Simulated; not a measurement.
# LiO4H4, a composed functional: a self-consistent calculation at fixed positions

Program: an electronic-structure code (development build), plane waves with its own PAW datasets. The system is an isolated atom, molecule or cluster in a periodic box.

## Input

Lengths are in Å, energies in eV and positions fractional. Keys for the starting density, mixing and convergence are left out.

```yaml
crystal:
  lattice:
    - [11.772694, 0.0, 0.0]
    - [0.0, 11.251671, 0.0]
    - [0.0, 0.0, 10.400227]
  atoms:
    - { symbol: Li, position: [0.504266153, 0.431966242, 0.471380679], spin: 0.2 }
    - { symbol: O, position: [0.584127943, 0.455633591, 0.640540795], spin: 0.2 }
    - { symbol: H, position: [0.592328518, 0.550439993, 0.654717856] }
    - { symbol: O, position: [0.381044327, 0.3442589, 0.512459352], spin: 0.2 }
    - { symbol: H, position: [0.317236243, 0.377056738, 0.55931057] }
    - { symbol: O, position: [0.606344046, 0.346143061, 0.369992942], spin: 0.2 }
    - { symbol: H, position: [0.682763757, 0.39037958, 0.345282144] }
    - { symbol: O, position: [0.468431537, 0.58256033, 0.408356506], spin: 0.2 }
    - { symbol: H, position: [0.486853404, 0.6557411, 0.457178939] }
kpoints:
  mp_grid: { grid: [1, 1, 1], shift: [0.0, 0.0, 0.0] }
magnetization:
  spin_polarized: true
scf:
  occupations: { method: fermi_dirac }
hamiltonian:
  pseudopotentials: { kind: paw }
  xc: { exchange: b88, correlation: pbe }
basis:
  ecutwfc: 420
```

## Result

- Free energy: -2536.4267 eV per cell, -281.8252 eV per atom (its zero depends on the PAW datasets)
- Energy extrapolated to zero smearing: -2536.3332 eV per cell
- Valence electrons: 31
- k-points at the start of the run: 1
- Spin: collinear
- Total spin moment of the cell: about 3.0 μB

Electrons near each atom are the smooth valence density's integral over a sphere (radii in Å: Li 1.40, O 0.95, H 0.66). The spheres may overlap, only waves up to 11 Å⁻¹ are summed, and the values aren't ionic charges. The spin moments are the program's own, from other spheres that don't overlap.

| Atom | Electrons | Spin moment, μB |
|---|---|---|
| Li 1 | 4.15 | 0.00 |
| O 2 | 5.47 | 0.32 |
| H 3 | 0.81 | -0.01 |
| O 4 | 5.61 | 0.24 |
| H 5 | 1.05 | 0.00 |
| O 6 | 5.51 | 0.31 |
| H 7 | 0.85 | -0.01 |
| O 8 | 5.59 | 0.24 |
| H 9 | 1.00 | 0.00 |

Long-wave Fourier components of the smooth valence density, as its integral over the cell times exp(-iG·r), in electrons:

| h k l | d, Å | Re | Im |
|---|---|---|---|
| 1 0 0 | 11.773 | -25.3 | 1.91 |
| 0 1 0 | 11.252 | -22.7 | -10.0 |
| 0 0 1 | 10.400 | -24.0 | -2.99 |
| 1 1 0 | 8.134 | 20.0 | 4.55 |
| 1 -1 0 | 8.134 | 17.9 | -8.84 |
| 1 0 1 | 7.794 | 20.1 | 3.20 |
| 1 0 -1 | 7.794 | 19.2 | -1.95 |
| 0 1 1 | 7.637 | 16.7 | 8.69 |
| 0 1 -1 | 7.637 | 18.0 | 7.08 |
| 1 1 1 | 6.407 | -13.2 | -8.52 |
| 1 1 -1 | 6.407 | -15.0 | -1.47 |
| 1 -1 1 | 6.407 | -14.2 | 7.36 |
| 1 -1 -1 | 6.407 | -15.8 | 3.58 |
| 2 0 0 | 5.886 | 12.3 | -3.22 |

This state isn't known to be the ground state.
